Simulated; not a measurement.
# Ru4Al4, PBEsol: a self-consistent calculation at fixed positions

Program: an electronic-structure code (development build), plane waves with its own PAW datasets. The cell is strained, with displaced atoms. It was generated, and needn't be a real material.

## Input

Lengths are in Å, energies in eV and positions fractional. Keys for the starting density, mixing and convergence are left out.

```yaml
crystal:
  lattice:
    - [6.125094, -0.011665, 0.011621]
    - [-0.011665, 6.127932, -0.026527]
    - [0.00581, -0.013263, 3.038122]
  atoms:
    - { symbol: Ru, position: [0.345655, 0.285966, 0.5562] }
    - { symbol: Ru, position: [0.298245, 0.748095, 0.585123] }
    - { symbol: Ru, position: [0.740113, 0.216113, 0.482662] }
    - { symbol: Ru, position: [0.711751, 0.73003, 0.489578] }
    - { symbol: Al, position: [0.990696, 0.979889, 0.026472] }
    - { symbol: Al, position: [0.940278, 0.48961, 0.064601] }
    - { symbol: Al, position: [0.508086, 0.008246, 0.030107] }
    - { symbol: Al, position: [0.474169, 0.519536, 0.006777] }
kpoints:
  mp_grid: { grid: [3, 3, 6], shift: [0.0, 0.0, 0.5] }
magnetization:
  spin_polarized: false
scf:
  occupations: { method: fermi_dirac, width: 0.0195 }
  lower_state_search: "off"
hamiltonian:
  pseudopotentials: { kind: paw }
  xc: pbesol
basis:
  ecutwfc: 420
```

## Result

- Free energy: -25364.2980 eV per cell, -3170.5372 eV per atom (its zero depends on the PAW datasets)
- Energy extrapolated to zero smearing: -25364.2912 eV per cell
- Valence electrons: 76
- k-points at the start of the run: 27
- Spin: not polarised

Electrons near each atom are the smooth valence density's integral over a sphere (radii in Å: Ru 1.40, Al 1.40). The spheres may overlap, only waves up to 11 Å⁻¹ are summed, and the values aren't ionic charges.

| Atom | Electrons |
|---|---|
| Ru 1 | 15.55 |
| Ru 2 | 15.47 |
| Ru 3 | 15.50 |
| Ru 4 | 15.51 |
| Al 5 | 2.17 |
| Al 6 | 2.33 |
| Al 7 | 2.96 |
| Al 8 | 3.66 |

Long-wave Fourier components of the smooth valence density, as its integral over the cell times exp(-iG·r), in electrons:

| h k l | d, Å | Re | Im |
|---|---|---|---|
| 0 1 0 | 6.128 | -2.13 | 0.87 |
| 1 0 0 | 6.125 | -16.6 | 3.33 |
| 1 -1 0 | 4.340 | -0.17 | 2.49 |
| 1 1 0 | 4.324 | 4.00 | 4.39 |
| 0 2 0 | 3.064 | -35.0 | -2.50 |
| 2 0 0 | 3.062 | -28.1 | 9.85 |
| 0 0 1 | 3.038 | -35.0 | 6.23 |
| 1 -2 0 | 2.744 | 0.79 | -0.12 |
| 2 -1 0 | 2.744 | -6.00 | 1.28 |
| 1 2 0 | 2.736 | 18.3 | -2.39 |
| 2 1 0 | 2.735 | 6.02 | -5.42 |
| 0 1 -1 | 2.731 | 3.12 | 1.21 |
| 1 0 1 | 2.726 | 17.9 | -6.19 |
| 1 0 -1 | 2.717 | 0.97 | -0.13 |

This state isn't known to be the ground state.
